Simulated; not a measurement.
# K2Sb2Mn2, r2SCAN: a self-consistent calculation at fixed positions

Program: an electronic-structure code (development build), plane waves with its own PAW datasets. The cell is strained, with displaced atoms. It was generated, and needn't be a real material.

## Input

Lengths are in Å, energies in eV and positions fractional. Keys for the starting density, mixing and convergence are left out.

```yaml
crystal:
  lattice:
    - [4.718966, -0.109015, 0.067779]
    - [-0.109015, 4.647076, 0.068786]
    - [0.118911, 0.120676, 8.120853]
  atoms:
    - { symbol: K, position: [0.91495, 0.463587, 0.708187] }
    - { symbol: K, position: [0.55107, 0.980932, 0.336228] }
    - { symbol: Sb, position: [0.025258, 0.548951, 0.202248] }
    - { symbol: Sb, position: [0.485048, 0.060158, 0.808616] }
    - { symbol: Mn, position: [0.032363, 0.024029, 0.991765] }
    - { symbol: Mn, position: [0.482853, 0.527011, 0.994085] }
kpoints:
  mp_grid: { grid: [4, 4, 3], shift: [0.0, 0.0, 0.0] }
magnetization:
  spin_polarized: false
scf:
  occupations: { method: fermi_dirac, width: 0.0469 }
  lower_state_search: "off"
hamiltonian:
  pseudopotentials: { kind: paw }
  xc: r2scan
basis:
  ecutwfc: 500
```

## Result

- Free energy: -23887.2450 eV per cell, -3981.2075 eV per atom (its zero depends on the PAW datasets)
- Energy extrapolated to zero smearing: -23887.2085 eV per cell
- Valence electrons: 78
- k-points at the start of the run: 26
- Spin: not polarised

Electrons near each atom are the smooth valence density's integral over a sphere (radii in Å: K 1.40, Sb 1.40, Mn 1.40). The spheres may overlap, only waves up to 11 Å⁻¹ are summed, and the values aren't ionic charges.

| Atom | Electrons |
|---|---|
| K 1 | 7.94 |
| K 2 | 7.86 |
| Sb 3 | 13.13 |
| Sb 4 | 13.25 |
| Mn 5 | 14.14 |
| Mn 6 | 14.13 |

Long-wave Fourier components of the smooth valence density, as its integral over the cell times exp(-iG·r), in electrons:

| h k l | d, Å | Re | Im |
|---|---|---|---|
| 0 0 1 | 8.116 | 31.2 | 1.82 |
| 1 0 0 | 4.713 | -0.89 | -1.38 |
| 0 1 0 | 4.642 | -0.11 | -1.29 |
| 1 0 1 | 4.130 | -1.18 | -16.8 |
| 0 1 1 | 4.083 | 8.03 | 8.28 |
| 0 0 2 | 4.058 | -1.72 | 5.73 |
| 1 0 -1 | 4.024 | 2.63 | 3.64 |
| 0 1 -1 | 3.977 | -9.91 | -8.69 |
| 1 -1 0 | 3.388 | -6.97 | -2.79 |
| 1 1 0 | 3.232 | -5.68 | -0.09 |
| 1 -1 -1 | 3.127 | 13.1 | -1.51 |
| 1 -1 1 | 3.126 | 25.0 | 0.90 |
| 1 0 2 | 3.122 | -2.48 | -22.1 |
| 0 1 2 | 3.103 | 5.54 | 19.1 |

This state isn't known to be the ground state.
